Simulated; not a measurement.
# Lu6Si6Al3, PBE: a self-consistent calculation at fixed positions

Program: an electronic-structure code (development build), plane waves with its own PAW datasets. The cell is a slab in vacuum. It was generated, and needn't be a real material.

## Input

Lengths are in Å, energies in eV and positions fractional. Keys for the starting density, mixing and convergence are left out.

```yaml
crystal:
  lattice:
    - [5.63411, 0.0, 0.0]
    - [1.642749, -3.620401, 0.0]
    - [0.0, 0.0, 29.39533917]
  atoms:
    - { symbol: Lu, position: [0.787893, 0.865761, 0.28916149] }
    - { symbol: Lu, position: [0.140612, 0.141775, 0.45295155] }
    - { symbol: Lu, position: [0.48357, 0.443849, 0.61501785] }
    - { symbol: Lu, position: [0.567275, 0.438415, 0.38657898] }
    - { symbol: Lu, position: [0.918125, 0.74933, 0.54687045] }
    - { symbol: Lu, position: [0.273099, 0.0389, 0.70900434] }
    - { symbol: Si, position: [0.993793, 0.741744, 0.38317502] }
    - { symbol: Si, position: [0.339177, 0.028439, 0.54764257] }
    - { symbol: Si, position: [0.690795, 0.342656, 0.71083851] }
    - { symbol: Si, position: [0.357513, 0.556162, 0.28999896] }
    - { symbol: Si, position: [0.706083, 0.876447, 0.45189025] }
    - { symbol: Si, position: [0.063211, 0.1501, 0.6161212] }
    - { symbol: Al, position: [0.17772, 0.155104, 0.3345673] }
    - { symbol: Al, position: [0.528818, 0.447186, 0.49962521] }
    - { symbol: Al, position: [0.877952, 0.74942, 0.66273027] }
kpoints:
  mp_grid: { grid: [4, 5, 1], shift: [0.0, 0.0, 0.0] }
magnetization:
  spin_polarized: false
scf:
  occupations: { method: methfessel_paxton, width: 0.1909 }
  lower_state_search: "off"
hamiltonian:
  pseudopotentials: { kind: paw }
  xc: pbe
efield:
  axis: 3
  dipole_correction: true
basis:
  ecutwfc: 420
```

## Result

- Free energy: -93828.2154 eV per cell, -6255.2144 eV per atom (its zero depends on the PAW datasets)
- Energy extrapolated to zero smearing: -93828.2141 eV per cell
- Valence electrons: 183
- k-points at the start of the run: 11
- Spin: not polarised

Electrons near each atom are the smooth valence density's integral over a sphere (radii in Å: Lu 1.40, Si 1.40, Al 1.40). The spheres may overlap, only waves up to 11 Å⁻¹ are summed, and the values aren't ionic charges.

| Atom | Electrons |
|---|---|
| Lu 1 | 22.80 |
| Lu 2 | 22.92 |
| Lu 3 | 22.93 |
| Lu 4 | 22.94 |
| Lu 5 | 22.92 |
| Lu 6 | 22.81 |
| Si 7 | 3.46 |
| Si 8 | 3.51 |
| Si 9 | 3.25 |
| Si 10 | 3.28 |
| Si 11 | 3.52 |
| Si 12 | 3.50 |
| Al 13 | 2.18 |
| Al 14 | 2.19 |
| Al 15 | 2.16 |

Long-wave Fourier components of the smooth valence density, as its integral over the cell times exp(-iG·r), in electrons:

| h k l | d, Å | Re | Im |
|---|---|---|---|
| 0 0 1 | 29.395 | -119 | 0.04 |
| 0 0 2 | 14.698 | 5.03 | -0.48 |
| 0 0 3 | 9.798 | 36.0 | 0.20 |
| 0 0 4 | 7.349 | -3.14 | 1.35 |
| 0 0 5 | 5.879 | -11.0 | -2.22 |
| 1 0 0 | 5.131 | -6.14 | -0.07 |
| 1 0 1 | 5.054 | 33.9 | -5.69 |
| 1 0 -1 | 5.054 | -35.9 | 8.19 |
| 0 0 6 | 4.899 | -25.7 | 0.59 |
| 1 0 2 | 4.844 | 2.71 | -0.85 |
| 1 0 -2 | 4.844 | 33.2 | -6.29 |
| 1 0 3 | 4.545 | -68.3 | 12.6 |
| 1 0 -3 | 4.545 | -1.47 | -2.08 |
| 1 0 4 | 4.207 | 87.4 | -16.0 |

This state isn't known to be the ground state.
